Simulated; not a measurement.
# Sb2Pd2, r2SCAN: a self-consistent calculation at fixed positions

Program: an electronic-structure code (development build), plane waves with its own PAW datasets. The cell matches entry 1539483 of the Crystallography Open Database, at 1.025 times its volume per atom.

## Input

Lengths are in Å, energies in eV and positions fractional. Keys for the starting density, mixing and convergence are left out.

```yaml
crystal:
  lattice:
    - [4.07305474, 0.0, 0.0]
    - [-2.03652737, 3.52736623, 0.0]
    - [0.0, 0.0, 5.56516391]
  atoms:
    - { symbol: Sb, position: [0.3333, 0.6667, 0.25] }
    - { symbol: Sb, position: [0.6666, 0.3333, 0.75] }
    - { symbol: Pd, position: [0.0, 0.0, 0.0] }
    - { symbol: Pd, position: [0.0, 0.0, 0.5] }
kpoints:
  mp_grid: { grid: [5, 5, 3], shift: [0.0, 0.0, 0.5] }
magnetization:
  spin_polarized: false
scf:
  occupations: { method: fermi_dirac, width: 0.0288 }
  lower_state_search: "off"
hamiltonian:
  pseudopotentials: { kind: paw }
  xc: r2scan
basis:
  ecutwfc: 500
```

## Result

- Free energy: -26971.4540 eV per cell, -6742.8635 eV per atom (its zero depends on the PAW datasets)
- Energy extrapolated to zero smearing: -26971.4487 eV per cell
- Valence electrons: 66
- k-points at the start of the run: 18
- Spin: not polarised

Electrons near each atom are the smooth valence density's integral over a sphere (radii in Å: Sb 1.40, Pd 1.40). The spheres may overlap, only waves up to 11 Å⁻¹ are summed, and the values aren't ionic charges.

| Atom | Electrons |
|---|---|
| Sb 1 | 13.16 |
| Sb 2 | 13.16 |
| Pd 3 | 17.51 |
| Pd 4 | 17.51 |

Long-wave Fourier components of the smooth valence density, as its integral over the cell times exp(-iG·r), in electrons:

| h k l | d, Å | Re | Im |
|---|---|---|---|
| 1 0 0 | 3.527 | 16.1 | 0.00 |
| 1 -1 0 | 3.527 | 16.1 | 0.00 |
| 0 1 0 | 3.527 | 16.1 | 0.00 |
| 1 0 1 | 2.979 | -15.2 | 0.00 |
| 1 0 -1 | 2.979 | 15.2 | 0.00 |
| 1 -1 1 | 2.979 | 15.2 | 0.00 |
| 1 -1 -1 | 2.979 | -15.2 | 0.00 |
| 0 1 1 | 2.979 | 15.2 | 0.00 |
| 0 1 -1 | 2.979 | -15.2 | 0.00 |
| 0 0 2 | 2.783 | 5.37 | 0.00 |
| 1 0 2 | 2.185 | 23.2 | 0.00 |
| 1 0 -2 | 2.185 | 23.2 | 0.00 |
| 1 -1 2 | 2.185 | 23.2 | 0.00 |
| 1 -1 -2 | 2.185 | 23.2 | 0.00 |

This state isn't known to be the ground state.
